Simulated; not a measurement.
# HfF6PdLi4O8Ga4, r2SCAN: a self-consistent calculation at fixed positions

Program: an electronic-structure code (development build), plane waves with its own PAW datasets. The cell is a stack of two films. It was generated, and needn't be a real material.

## Input

Lengths are in Å, energies in eV and positions fractional. Keys for the starting density, mixing and convergence are left out.

```yaml
crystal:
  lattice:
    - [5.237166, 0.014745, -0.018312]
    - [-0.014915, -5.317007, -0.006759]
    - [-0.037758, 0.013777, 10.780882]
  atoms:
    - { symbol: Hf, position: [0.969896, 0.984538, 0.236154] }
    - { symbol: F, position: [0.31771, 0.16387, 0.289437] }
    - { symbol: F, position: [0.307982, 0.435191, 0.117597] }
    - { symbol: F, position: [0.805736, 0.282009, 0.209341] }
    - { symbol: F, position: [0.632591, 0.68766, 0.188224] }
    - { symbol: F, position: [0.096015, 0.85624, 0.061872] }
    - { symbol: F, position: [0.15754, 0.571103, 0.31579] }
    - { symbol: Pd, position: [0.460438, 0.444525, 0.251595], spin: 1.0 }
    - { symbol: Li, position: [0.970495, 0.946741, 0.912314] }
    - { symbol: Li, position: [0.217134, 0.451566, 0.759257] }
    - { symbol: Li, position: [0.643349, 0.425837, 0.631153] }
    - { symbol: Li, position: [0.526834, 0.953629, 0.474104] }
    - { symbol: O, position: [0.62219, 0.843952, 0.884147] }
    - { symbol: O, position: [0.507304, 0.335338, 0.770576] }
    - { symbol: O, position: [0.98218, 0.357663, 0.588257] }
    - { symbol: O, position: [0.126564, 0.799135, 0.482781] }
    - { symbol: Ga, position: [0.660808, 0.411743, 0.89983] }
    - { symbol: Ga, position: [0.480396, 0.972027, 0.742206] }
    - { symbol: Ga, position: [0.944762, 0.992311, 0.625309] }
    - { symbol: Ga, position: [0.168005, 0.434989, 0.47288] }
    - { symbol: O, position: [0.979907, 0.340785, 0.910904] }
    - { symbol: O, position: [0.145346, 0.80991, 0.749011] }
    - { symbol: O, position: [0.620866, 0.806766, 0.619292] }
    - { symbol: O, position: [0.492825, 0.338424, 0.463902] }
kpoints:
  mp_grid: { grid: [4, 4, 2], shift: [0.0, 0.0, 0.0] }
magnetization:
  spin_polarized: true
scf:
  occupations: { method: gaussian, width: 0.1743 }
hamiltonian:
  pseudopotentials: { kind: paw }
  xc: r2scan
basis:
  ecutwfc: 500
```

## Result

- Free energy: -48107.3948 eV per cell, -2004.4748 eV per atom (its zero depends on the PAW datasets)
- Energy extrapolated to zero smearing: -48107.3719 eV per cell
- Valence electrons: 198
- k-points at the start of the run: 20
- Spin: collinear
- Total spin moment of the cell: about 1.8 μB

Electrons near each atom are the smooth valence density's integral over a sphere (radii in Å: Hf 1.40, F 0.96, Pd 1.40, Li 1.40, O 0.95, Ga 1.40). The spheres may overlap, only waves up to 11 Å⁻¹ are summed, and the values aren't ionic charges. The spin moments are the program's own, from other spheres that don't overlap.

| Atom | Electrons | Spin moment, μB |
|---|---|---|
| Hf 1 | 24.08 | 0.15 |
| F 2 | 6.95 | 0.02 |
| F 3 | 6.93 | 0.04 |
| F 4 | 6.86 | 0.04 |
| F 5 | 6.89 | 0.03 |
| F 6 | 6.71 | 0.02 |
| F 7 | 6.89 | 0.11 |
| Pd 8 | 19.78 | 0.44 |
| Li 9 | 3.67 | 0.00 |
| Li 10 | 4.12 | 0.00 |
| Li 11 | 4.20 | 0.00 |
| Li 12 | 3.32 | 0.01 |
| O 13 | 5.64 | 0.00 |
| O 14 | 5.95 | 0.00 |
| O 15 | 5.84 | 0.01 |
| O 16 | 5.64 | 0.03 |
| Ga 17 | 13.23 | 0.00 |
| Ga 18 | 13.30 | 0.00 |
| Ga 19 | 12.40 | 0.00 |
| Ga 20 | 13.92 | 0.00 |
| O 21 | 5.67 | 0.00 |
| O 22 | 5.68 | 0.00 |
| O 23 | 5.79 | 0.00 |
| O 24 | 5.72 | 0.02 |

Long-wave Fourier components of the smooth valence density, as its integral over the cell times exp(-iG·r), in electrons:

| h k l | d, Å | Re | Im |
|---|---|---|---|
| 0 0 1 | 10.781 | -11.1 | -18.7 |
| 0 0 2 | 5.390 | -42.8 | -6.41 |
| 0 1 0 | 5.317 | -1.50 | -9.56 |
| 1 0 0 | 5.237 | 5.99 | -6.63 |
| 0 1 -1 | 4.773 | 6.28 | -10.1 |
| 0 1 1 | 4.764 | -8.48 | 13.7 |
| 1 0 -1 | 4.724 | 7.99 | 29.9 |
| 1 0 1 | 4.698 | -21.9 | 2.93 |
| 0 1 -2 | 3.790 | -30.5 | 20.8 |
| 0 1 2 | 3.780 | -8.24 | -17.2 |
| 1 0 -2 | 3.769 | 9.39 | 9.82 |
| 1 0 2 | 3.743 | 19.2 | -17.8 |
| 1 -1 0 | 3.742 | 30.7 | 3.49 |
| 1 1 0 | 3.721 | 32.2 | 21.7 |

This state isn't known to be the ground state.
